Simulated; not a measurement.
# O6Li2Nb2, a composed functional: a self-consistent calculation at fixed positions

Program: an electronic-structure code (development build), plane waves with its own PAW datasets. The cell matches entry 8103744 of the Crystallography Open Database, at 1.019 times its volume per atom.

## Input

Lengths are in Å, energies in eV and positions fractional. Keys for the starting density, mixing and convergence are left out.

```yaml
crystal:
  lattice:
    - [2.585417, 4.478069, 0.0]
    - [-2.585417, 4.478069, 0.0]
    - [0.0, -2.985379, 4.645438]
  atoms:
    - { symbol: O, position: [0.12973, 0.38053, 0.24999] }
    - { symbol: O, position: [0.73973, 0.12973, 0.24999] }
    - { symbol: O, position: [0.38053, 0.73973, 0.24999] }
    - { symbol: O, position: [0.23973, 0.88053, 0.74999] }
    - { symbol: O, position: [0.88053, 0.62973, 0.74999] }
    - { symbol: O, position: [0.62973, 0.23973, 0.74999] }
    - { symbol: Li, position: [0.3014, 0.3014, 0.9042] }
    - { symbol: Li, position: [0.8014, 0.8014, 0.4042] }
    - { symbol: Nb, position: [0.0198, 0.0198, 0.0594] }
    - { symbol: Nb, position: [0.5198, 0.5198, 0.5594] }
kpoints:
  mp_grid: { grid: [4, 4, 4], shift: [0.0, 0.0, 0.0] }
magnetization:
  spin_polarized: false
scf:
  occupations: { method: fermi_dirac }
  lower_state_search: "off"
hamiltonian:
  pseudopotentials: { kind: paw }
  xc: { exchange: b88, correlation: pbe }
basis:
  ecutwfc: 420
```

## Result

- Free energy: -12966.8440 eV per cell, -1296.6844 eV per atom (its zero depends on the PAW datasets)
- Energy extrapolated to zero smearing: -12966.8440 eV per cell
- Valence electrons: 68
- k-points at the start of the run: 13
- Spin: not polarised

Electrons near each atom are the smooth valence density's integral over a sphere (radii in Å: O 0.95, Li 1.40, Nb 1.40). The spheres may overlap, only waves up to 11 Å⁻¹ are summed, and the values aren't ionic charges.

| Atom | Electrons |
|---|---|
| O 1 | 5.77 |
| O 2 | 5.77 |
| O 3 | 5.77 |
| O 4 | 5.77 |
| O 5 | 5.77 |
| O 6 | 5.77 |
| Li 7 | 3.20 |
| Li 8 | 3.20 |
| Nb 9 | 12.06 |
| Nb 10 | 12.06 |

Long-wave Fourier components of the smooth valence density, as its integral over the cell times exp(-iG·r), in electrons:

| h k l | d, Å | Re | Im |
|---|---|---|---|
| 1 0 -1 | 3.767 | 16.5 | 0.41 |
| 0 1 -1 | 3.767 | 16.5 | 0.41 |
| 1 1 0 | 3.767 | 16.5 | -0.41 |
| 1 0 1 | 2.750 | 7.97 | -8.30 |
| 1 1 -2 | 2.750 | 7.97 | 8.30 |
| 0 1 1 | 2.750 | 7.97 | -8.30 |
| 2 1 -1 | 2.585 | 3.15 | 0.00 |
| 1 -1 0 | 2.585 | 3.15 | 0.00 |
| 1 2 -1 | 2.585 | 3.15 | 0.00 |
| 0 0 2 | 2.323 | -13.7 | -3.58 |
| 2 1 -2 | 2.259 | 17.1 | -0.05 |
| 1 -1 1 | 2.259 | 17.1 | 0.05 |
| 1 -1 -1 | 2.259 | -17.1 | 0.05 |
| 2 1 0 | 2.259 | -17.1 | -0.05 |

This state isn't known to be the ground state.
